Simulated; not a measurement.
# Tl3Y, a composed functional: a self-consistent calculation at fixed positions

Program: an electronic-structure code (development build), plane waves with its own PAW datasets. The cell matches entry 1540062 of the Crystallography Open Database, at 1.000 times its volume per atom.

## Input

Lengths are in Å, energies in eV and positions fractional. Keys for the starting density, mixing and convergence are left out.

```yaml
crystal:
  lattice:
    - [4.678735, 0.0, 0.0]
    - [0.0, 4.678735, 0.0]
    - [0.0, 0.0, 4.678735]
  atoms:
    - { symbol: Tl, position: [0.0, 0.5, 0.5] }
    - { symbol: Tl, position: [0.5, 0.0, 0.5] }
    - { symbol: Tl, position: [0.5, 0.5, 0.0] }
    - { symbol: "Y", position: [0.0, 0.0, 0.0] }
kpoints:
  mp_grid: { grid: [4, 4, 4], shift: [0.5, 0.5, 0.5] }
magnetization:
  spin_polarized: false
scf:
  occupations: { method: fermi_dirac, width: 0.0694 }
  lower_state_search: "off"
hamiltonian:
  pseudopotentials: { kind: paw }
  xc:
    exchange: { pbe: { weight: 1.0, kappa: 0.605, mu: 0.1077 } }
    correlation: { pbe: { weight: 1.0, beta: 0.0664 } }
basis:
  ecutwfc: 420
```

## Result

- Free energy: -37524.9189 eV per cell, -9381.2297 eV per atom (its zero depends on the PAW datasets)
- Energy extrapolated to zero smearing: -37524.8881 eV per cell
- Valence electrons: 50
- k-points at the start of the run: 4
- Spin: not polarised

Electrons near each atom are the smooth valence density's integral over a sphere (radii in Å: Tl 1.40, Y 1.40). The spheres may overlap, only waves up to 11 Å⁻¹ are summed, and the values aren't ionic charges.

| Atom | Electrons |
|---|---|
| Tl 1 | 11.34 |
| Tl 2 | 11.34 |
| Tl 3 | 11.34 |
| Y 4 | 8.83 |

Long-wave Fourier components of the smooth valence density, as its integral over the cell times exp(-iG·r), in electrons:

| h k l | d, Å | Re | Im |
|---|---|---|---|
| 0 0 1 | 4.679 | -2.05 | 0.00 |
| 0 1 0 | 4.679 | -2.05 | 0.00 |
| 1 0 0 | 4.679 | -2.05 | 0.00 |
| 0 1 1 | 3.308 | -1.91 | 0.00 |
| 0 1 -1 | 3.308 | -1.91 | 0.00 |
| 1 0 1 | 3.308 | -1.91 | 0.00 |
| 1 0 -1 | 3.308 | -1.91 | 0.00 |
| 1 1 0 | 3.308 | -1.91 | 0.00 |
| 1 -1 0 | 3.308 | -1.91 | 0.00 |
| 1 1 1 | 2.701 | 22.8 | 0.00 |
| 1 1 -1 | 2.701 | 22.8 | 0.00 |
| 1 -1 1 | 2.701 | 22.8 | 0.00 |
| 1 -1 -1 | 2.701 | 22.8 | 0.00 |
| 0 0 2 | 2.339 | 18.6 | 0.00 |

This state isn't known to be the ground state.
